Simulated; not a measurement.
# PdPtF6, PBE: a self-consistent calculation at fixed positions

Program: an electronic-structure code (development build), plane waves with its own PAW datasets. The cell matches entry 1538920 of the Crystallography Open Database, at 1.022 times its volume per atom.

## Input

Lengths are in Å, energies in eV and positions fractional. Keys for the starting density, mixing and convergence are left out.

```yaml
crystal:
  lattice:
    - [5.073994, 0.0, 0.0]
    - [-2.536997, 4.394212, 0.0]
    - [0.0, -2.929471, 4.806093]
  atoms:
    - { symbol: Pd, position: [0.0, 0.0, 0.0] }
    - { symbol: Pt, position: [0.5, 0.0, 0.5] }
    - { symbol: F, position: [0.2743, 0.1651, 0.7361] }
    - { symbol: F, position: [0.571, 0.8453, 0.7361] }
    - { symbol: F, position: [0.8908, 0.4618, 0.7361] }
    - { symbol: F, position: [0.7257, 0.8349, 0.2639] }
    - { symbol: F, position: [0.429, 0.1547, 0.2639] }
    - { symbol: F, position: [0.1092, 0.5382, 0.2639] }
kpoints:
  mp_grid: { grid: [4, 5, 4], shift: [0.0, 0.0, 0.0] }
magnetization:
  spin_polarized: false
scf:
  occupations: { method: fermi_dirac }
  lower_state_search: "off"
hamiltonian:
  pseudopotentials: { kind: paw }
  xc: pbe
total_charge: 2
basis:
  ecutwfc: 420
```

## Result

- Free energy: -24349.7645 eV per cell, -3043.7206 eV per atom (its zero depends on the PAW datasets)
- Energy extrapolated to zero smearing: -24349.6829 eV per cell
- Valence electrons: 76
- k-points at the start of the run: 42
- Spin: not polarised

Electrons near each atom are the smooth valence density's integral over a sphere (radii in Å: Pd 1.40, Pt 1.40, F 0.96). The spheres may overlap, only waves up to 11 Å⁻¹ are summed, and the values aren't ionic charges.

| Atom | Electrons |
|---|---|
| Pd 1 | 16.47 |
| Pt 2 | 17.29 |
| F 3 | 6.57 |
| F 4 | 6.57 |
| F 5 | 6.57 |
| F 6 | 6.57 |
| F 7 | 6.57 |
| F 8 | 6.57 |

Long-wave Fourier components of the smooth valence density, as its integral over the cell times exp(-iG·r), in electrons:

| h k l | d, Å | Re | Im |
|---|---|---|---|
| 0 0 1 | 4.806 | -2.78 | 0.00 |
| 0 1 -1 | 4.203 | -2.79 | 0.00 |
| 1 0 0 | 4.203 | -2.79 | 0.00 |
| 1 -1 0 | 4.203 | -2.79 | 0.00 |
| 0 1 0 | 3.752 | 26.4 | 0.00 |
| 1 0 -1 | 3.752 | 26.4 | 0.00 |
| 1 -1 1 | 3.752 | 26.4 | 0.00 |
| 0 1 -2 | 2.787 | 19.9 | 0.00 |
| 1 0 1 | 2.787 | 19.9 | 0.00 |
| 1 -1 -1 | 2.787 | 19.9 | 0.00 |
| 1 1 -1 | 2.537 | 4.68 | 0.00 |
| 1 -2 1 | 2.537 | 4.68 | 0.00 |
| 2 -1 0 | 2.537 | 4.68 | 0.00 |
| 0 1 1 | 2.411 | 3.48 | 0.00 |

This state isn't known to be the ground state.
